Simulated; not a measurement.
# TeClS3Ag3, PBE: a self-consistent calculation at fixed positions

Program: an electronic-structure code (development build), plane waves with its own PAW datasets. The cell is a known structure type with other elements put in, at an estimated volume. It was generated, and needn't be a real material.

## Input

Lengths are in Å, energies in eV and positions fractional. Keys for the starting density, mixing and convergence are left out.

```yaml
crystal:
  lattice:
    - [3.84596, 2.220468, 3.622862]
    - [-3.84596, 2.220468, 3.622862]
    - [0.0, -4.440936, 3.622862]
  atoms:
    - { symbol: Te, position: [0.25, 0.25, 0.25] }
    - { symbol: Cl, position: [0.5705, 0.5705, 0.5705] }
    - { symbol: S, position: [0.97437, 0.46562, 0.97437] }
    - { symbol: S, position: [0.97437, 0.97437, 0.46562] }
    - { symbol: S, position: [0.46562, 0.97437, 0.97437] }
    - { symbol: Ag, position: [0.76984, 0.19811, 0.76984] }
    - { symbol: Ag, position: [0.76984, 0.76984, 0.19811] }
    - { symbol: Ag, position: [0.19811, 0.76984, 0.76984] }
kpoints:
  mp_grid: { grid: [3, 3, 3], shift: [0.0, 0.0, 0.0] }
magnetization:
  spin_polarized: false
scf:
  occupations: { method: fermi_dirac }
  lower_state_search: "off"
hamiltonian:
  pseudopotentials: { kind: paw }
  xc: pbe
total_charge: 2
basis:
  ecutwfc: 420
```

## Result

- Free energy: -33553.5659 eV per cell, -4194.1957 eV per atom (its zero depends on the PAW datasets)
- Energy extrapolated to zero smearing: -33553.4526 eV per cell
- Valence electrons: 96
- k-points at the start of the run: 6
- Spin: not polarised

Electrons near each atom are the smooth valence density's integral over a sphere (radii in Å: Te 1.40, Cl 1.28, S 1.32, Ag 1.40). The spheres may overlap, only waves up to 11 Å⁻¹ are summed, and the values aren't ionic charges.

| Atom | Electrons |
|---|---|
| Te 1 | 13.79 |
| Cl 2 | 6.11 |
| S 3 | 5.24 |
| S 4 | 5.24 |
| S 5 | 5.24 |
| Ag 6 | 18.01 |
| Ag 7 | 18.01 |
| Ag 8 | 18.01 |

Long-wave Fourier components of the smooth valence density, as its integral over the cell times exp(-iG·r), in electrons:

| h k l | d, Å | Re | Im |
|---|---|---|---|
| 0 0 1 | 5.679 | 8.96 | 7.05 |
| 1 0 0 | 5.679 | 8.96 | 7.05 |
| 0 1 0 | 5.679 | 8.96 | 7.05 |
| 1 0 1 | 4.211 | 3.05 | 4.38 |
| 0 1 1 | 4.211 | 3.05 | 4.38 |
| 1 1 0 | 4.211 | 3.05 | 4.38 |
| 1 0 -1 | 3.846 | 0.44 | 0.00 |
| 1 -1 0 | 3.846 | 0.44 | 0.00 |
| 0 1 -1 | 3.846 | 0.44 | 0.00 |
| 1 1 1 | 3.623 | -12.9 | 51.9 |
| 1 -1 1 | 3.184 | -10.4 | -45.3 |
| 1 -1 -1 | 3.184 | -10.4 | 45.3 |
| 1 1 -1 | 3.184 | -10.4 | -45.3 |
| 0 0 2 | 2.840 | -33.4 | -1.47 |

This state isn't known to be the ground state.
